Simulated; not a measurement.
# CoIrB2Ba, r2SCAN: a self-consistent calculation at fixed positions

Program: an electronic-structure code (development build), plane waves with its own PAW datasets. The cell is a crystal's, with a point defect. It was generated, and needn't be a real material.

## Input

Lengths are in Å, energies in eV and positions fractional. Keys for the starting density, mixing and convergence are left out.

```yaml
crystal:
  lattice:
    - [-0.003499, 3.933465, -0.003466]
    - [3.934156, -0.003499, -0.002131]
    - [1.968417, 1.970007, -5.710718]
  atoms:
    - { symbol: Co, position: [0.734445, 0.232606, 0.510374] }
    - { symbol: Ir, position: [0.259082, 0.750846, 0.497464] }
    - { symbol: B, position: [0.406851, 0.3638, 0.263737] }
    - { symbol: B, position: [0.580469, 0.613851, 0.73662] }
    - { symbol: Ba, position: [0.984734, 0.032574, 0.9806] }
kpoints:
  mp_grid: { grid: [5, 5, 3], shift: [0.5, 0.5, 0.0] }
magnetization:
  spin_polarized: false
scf:
  occupations: { method: fermi_dirac, width: 0.0352 }
  lower_state_search: "off"
hamiltonian:
  pseudopotentials: { kind: paw }
  xc: r2scan
basis:
  ecutwfc: 500
```

## Result

- Free energy: -23356.1377 eV per cell, -4671.2275 eV per atom (its zero depends on the PAW datasets)
- Energy extrapolated to zero smearing: -23356.1277 eV per cell
- Valence electrons: 50
- k-points at the start of the run: 38
- Spin: not polarised

Electrons near each atom are the smooth valence density's integral over a sphere (radii in Å: Co 1.39, Ir 1.40, B 1.15, Ba 1.40). The spheres may overlap, only waves up to 11 Å⁻¹ are summed, and the values aren't ionic charges.

| Atom | Electrons |
|---|---|
| Co 1 | 16.51 |
| Ir 2 | 15.86 |
| B 3 | 2.41 |
| B 4 | 2.50 |
| Ba 5 | 7.42 |

Long-wave Fourier components of the smooth valence density, as its integral over the cell times exp(-iG·r), in electrons:

| h k l | d, Å | Re | Im |
|---|---|---|---|
| 0 0 1 | 5.708 | -23.4 | 1.66 |
| 1 0 1 | 3.721 | 4.05 | -1.00 |
| 0 1 1 | 3.721 | 1.99 | 1.39 |
| 0 1 0 | 3.718 | 3.74 | -3.04 |
| 1 0 0 | 3.717 | -0.36 | 2.28 |
| 0 0 2 | 2.854 | 22.1 | -0.57 |
| 1 -1 0 | 2.784 | -16.2 | 1.42 |
| 1 1 1 | 2.779 | -16.0 | -0.98 |
| 1 0 2 | 2.737 | 4.80 | 3.97 |
| 0 1 2 | 2.737 | 4.10 | -2.77 |
| 0 1 -1 | 2.734 | 2.03 | 2.04 |
| 1 0 -1 | 2.732 | 6.67 | -2.87 |
| 1 -1 1 | 2.503 | 20.9 | -0.22 |
| 1 -1 -1 | 2.502 | 21.9 | 0.45 |

This state isn't known to be the ground state.
